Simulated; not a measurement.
# Pr2Au2Y2, a composed functional: a self-consistent calculation at fixed positions

Program: an electronic-structure code (development build), plane waves with its own PAW datasets. The cell is a known structure type with other elements put in, at an estimated volume. It was generated, and needn't be a real material.

## Input

Lengths are in Å, energies in eV and positions fractional. Keys for the starting density, mixing and convergence are left out.

```yaml
crystal:
  lattice:
    - [2.34111892, 4.05493493, 0.0]
    - [-2.34111892, 4.05493493, 0.0]
    - [0.0, 0.0, 7.75977366]
  atoms:
    - { symbol: Pr, position: [0.3333, 0.3334, 0.825] }
    - { symbol: Pr, position: [0.6666, 0.6667, 0.325] }
    - { symbol: Au, position: [0.3333, 0.3334, 0.25] }
    - { symbol: Au, position: [0.6666, 0.6667, 0.75] }
    - { symbol: "Y", position: [0.0, 0.0, 0.0341] }
    - { symbol: "Y", position: [0.0, 0.0, 0.5341] }
kpoints:
  mp_grid: { grid: [5, 5, 3], shift: [0.0, 0.0, 0.5] }
magnetization:
  spin_polarized: false
scf:
  occupations: { method: fermi_dirac }
  lower_state_search: "off"
hamiltonian:
  pseudopotentials: { kind: paw }
  xc: { exchange: slater, correlation: lda }
basis:
  ecutwfc: 420
```

## Result

- Free energy: -46726.5874 eV per cell, -7787.7646 eV per atom (its zero depends on the PAW datasets)
- Energy extrapolated to zero smearing: -46726.1548 eV per cell
- Valence electrons: 86
- k-points at the start of the run: 24
- Spin: not polarised

Electrons near each atom are the smooth valence density's integral over a sphere (radii in Å: Pr 1.40, Au 1.40, Y 1.40). The spheres may overlap, only waves up to 11 Å⁻¹ are summed, and the values aren't ionic charges.

| Atom | Electrons |
|---|---|
| Pr 1 | 10.70 |
| Pr 2 | 10.70 |
| Au 3 | 18.06 |
| Au 4 | 18.06 |
| Y 5 | 8.94 |
| Y 6 | 8.94 |

Long-wave Fourier components of the smooth valence density, as its integral over the cell times exp(-iG·r), in electrons:

| h k l | d, Å | Re | Im |
|---|---|---|---|
| 0 1 0 | 4.055 | -8.36 | 0.01 |
| 1 0 0 | 4.055 | -8.36 | -0.01 |
| 1 1 0 | 4.055 | -8.35 | 0.00 |
| 0 0 2 | 3.880 | -25.0 | 6.78 |
| 0 1 1 | 3.594 | -12.5 | -5.51 |
| 0 1 -1 | 3.594 | 12.5 | -5.52 |
| 1 0 1 | 3.594 | -12.5 | -5.52 |
| 1 0 -1 | 3.594 | 12.5 | -5.51 |
| 1 1 1 | 3.594 | 12.5 | 5.51 |
| 1 1 -1 | 3.594 | -12.5 | 5.51 |
| 0 1 2 | 2.803 | 22.5 | -8.06 |
| 0 1 -2 | 2.803 | 22.5 | 8.05 |
| 1 0 2 | 2.803 | 22.5 | -8.05 |
| 1 0 -2 | 2.803 | 22.5 | 8.06 |

This state isn't known to be the ground state.
